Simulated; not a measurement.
# Sb2K2O2, a composed functional: a self-consistent calculation at fixed positions

Program: an electronic-structure code (development build), plane waves with its own PAW datasets. The cell is a known structure type with other elements put in, then strained and with its atoms displaced. It was generated, and needn't be a real material.

## Input

Lengths are in Å, energies in eV and positions fractional. Keys for the starting density, mixing and convergence are left out.

```yaml
crystal:
  lattice:
    - [0.002716, 3.481753, 0.005573]
    - [6.172546, -1.73605, -0.006332]
    - [1.716203, -0.007938, -5.828068]
  atoms:
    - { symbol: Sb, position: [0.329031, 0.709373, 0.862772] }
    - { symbol: Sb, position: [0.663479, 0.267851, 0.117864] }
    - { symbol: K, position: [0.195692, 0.253603, 0.653168] }
    - { symbol: K, position: [0.897335, 0.757852, 0.33645] }
    - { symbol: O, position: [0.811682, 0.495036, 0.76768] }
    - { symbol: O, position: [0.242481, 0.512705, 0.254935] }
kpoints:
  mp_grid: { grid: [4, 2, 2], shift: [0, 0, 0] }
magnetization:
  spin_polarized: false
scf:
  occupations: { method: fermi_dirac }
hamiltonian:
  pseudopotentials: { kind: paw }
  xc: { exchange: pbe, correlation: pbe, exx: { coeff: 0.341 } }
basis:
  ecutwfc: 420
```

## Result

The hybrid ran on the mesh above. Its free energy and density were then corrected to a 5×3×3 mesh, by adding the change that a PBE run showed between the two meshes.

- Free energy: -17187.8261 eV per cell, -2864.6377 eV per atom (its zero depends on the PAW datasets)
- Valence electrons: 60
- k-points at the start of the run: 12
- Spin: not polarised

Electrons near each atom are the smooth valence density's integral over a sphere (radii in Å: Sb 1.40, K 1.40, O 0.95). The spheres may overlap, only waves up to 11 Å⁻¹ are summed, and the values aren't ionic charges.

| Atom | Electrons |
|---|---|
| Sb 1 | 12.97 |
| Sb 2 | 12.91 |
| K 3 | 7.96 |
| K 4 | 7.98 |
| O 5 | 5.68 |
| O 6 | 5.58 |

Long-wave Fourier components of the smooth valence density, as its integral over the cell times exp(-iG·r), in electrons:

| h k l | d, Å | Re | Im |
|---|---|---|---|
| 0 1 0 | 5.921 | -15.7 | -0.07 |
| 0 0 1 | 5.827 | 9.99 | 0.71 |
| 0 1 1 | 4.905 | -7.72 | -2.62 |
| 0 1 -1 | 3.667 | 1.22 | 0.69 |
| 1 0 0 | 3.342 | -1.17 | -2.55 |
| 1 -1 0 | 3.338 | -8.17 | -1.15 |
| 1 -1 -1 | 3.006 | -9.36 | 0.63 |
| 0 2 1 | 3.005 | -1.88 | -1.52 |
| 1 0 1 | 3.001 | -0.15 | 1.48 |
| 0 1 2 | 2.968 | -17.1 | -5.06 |
| 0 2 0 | 2.961 | -17.2 | -2.01 |
| 0 0 2 | 2.913 | -13.4 | 0.97 |
| 1 0 -1 | 2.808 | -16.6 | 2.73 |
| 1 -1 1 | 2.798 | -16.9 | 0.00 |

This state isn't known to be the ground state.
